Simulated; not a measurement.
# Cu2F4, LDA +U with spin-orbit coupling: a self-consistent calculation at fixed positions

Program: an electronic-structure code (development build), plane waves with its own PAW datasets. The cell is a known structure type with other elements put in, at an estimated volume. It was generated, and needn't be a real material.

## Input

Lengths are in Å, energies in eV and positions fractional. Keys for the starting density, mixing and convergence are left out.

```yaml
crystal:
  lattice:
    - [4.73325169, 0.0, 0.0]
    - [0.0, 4.73325169, 0.0]
    - [0.0, 0.0, 3.11141094]
  atoms:
    - { symbol: Cu, position: [0.0, 0.0, 0.0] }
    - { symbol: Cu, position: [0.5, 0.5, 0.5] }
    - { symbol: F, position: [0.304, 0.304, 0.0] }
    - { symbol: F, position: [0.696, 0.696, 0.0] }
    - { symbol: F, position: [0.804, 0.196, 0.5] }
    - { symbol: F, position: [0.196, 0.804, 0.5] }
kpoints:
  mp_grid: { grid: [4, 4, 6], shift: [0.0, 0.0, 0.5] }
magnetization:
  noncollinear: true
  spin_orbit: true
scf:
  occupations: { method: fermi_dirac }
hamiltonian:
  pseudopotentials: { kind: paw_fr }
  xc: lda
  hubbard:
    projectors: all-electron-ortho-atomic
    sites: [{ species: Cu, l: d, u_eff: 4.57 }]
basis:
  ecutwfc: 420
```

## Result

- Free energy: -16282.0480 eV per cell, -2713.6747 eV per atom (its zero depends on the PAW datasets)
- Energy extrapolated to zero smearing: -16281.9716 eV per cell
- Valence electrons: 66
- k-points at the start of the run: 18
- Spin: spinor wavefunctions, with every site's spin moment under 0.01 μB

Electrons near each atom are the smooth valence density's integral over a sphere (radii in Å: Cu 1.40, F 0.96). The spheres may overlap, only waves up to 11 Å⁻¹ are summed, and the values aren't ionic charges.

| Atom | Electrons |
|---|---|
| Cu 1 | 18.73 |
| Cu 2 | 18.73 |
| F 3 | 6.65 |
| F 4 | 6.65 |
| F 5 | 6.65 |
| F 6 | 6.65 |

Eigenvalues of the Hubbard occupation matrices (spin and orbital together):

- Cu 1 3d: 0.74 0.74 0.96 0.96 1.00 1.00 1.00 1.00 1.00 1.00
- Cu 2 3d: 0.74 0.74 0.96 0.96 1.00 1.00 1.00 1.00 1.00 1.00

Long-wave Fourier components of the smooth valence density, as its integral over the cell times exp(-iG·r), in electrons:

| h k l | d, Å | Re | Im |
|---|---|---|---|
| 1 1 0 | 3.347 | 32.6 | 0.00 |
| 1 -1 0 | 3.347 | 32.6 | 0.00 |
| 0 1 1 | 2.600 | 20.4 | 0.00 |
| 0 1 -1 | 2.600 | 20.4 | 0.00 |
| 1 0 1 | 2.600 | 20.4 | 0.00 |
| 1 0 -1 | 2.600 | 20.4 | 0.00 |
| 0 2 0 | 2.367 | 11.3 | 0.00 |
| 2 0 0 | 2.367 | 11.3 | 0.00 |
| 1 1 1 | 2.279 | -15.9 | 0.00 |
| 1 1 -1 | 2.279 | -15.9 | 0.00 |
| 1 -1 1 | 2.279 | 15.9 | 0.00 |
| 1 -1 -1 | 2.279 | 15.9 | 0.00 |
| 1 2 0 | 2.117 | 9.92 | 0.00 |
| 1 -2 0 | 2.117 | -9.92 | 0.00 |

A later search on this cell and these settings reached a state 153 meV per atom lower, so the state above isn't the ground state.
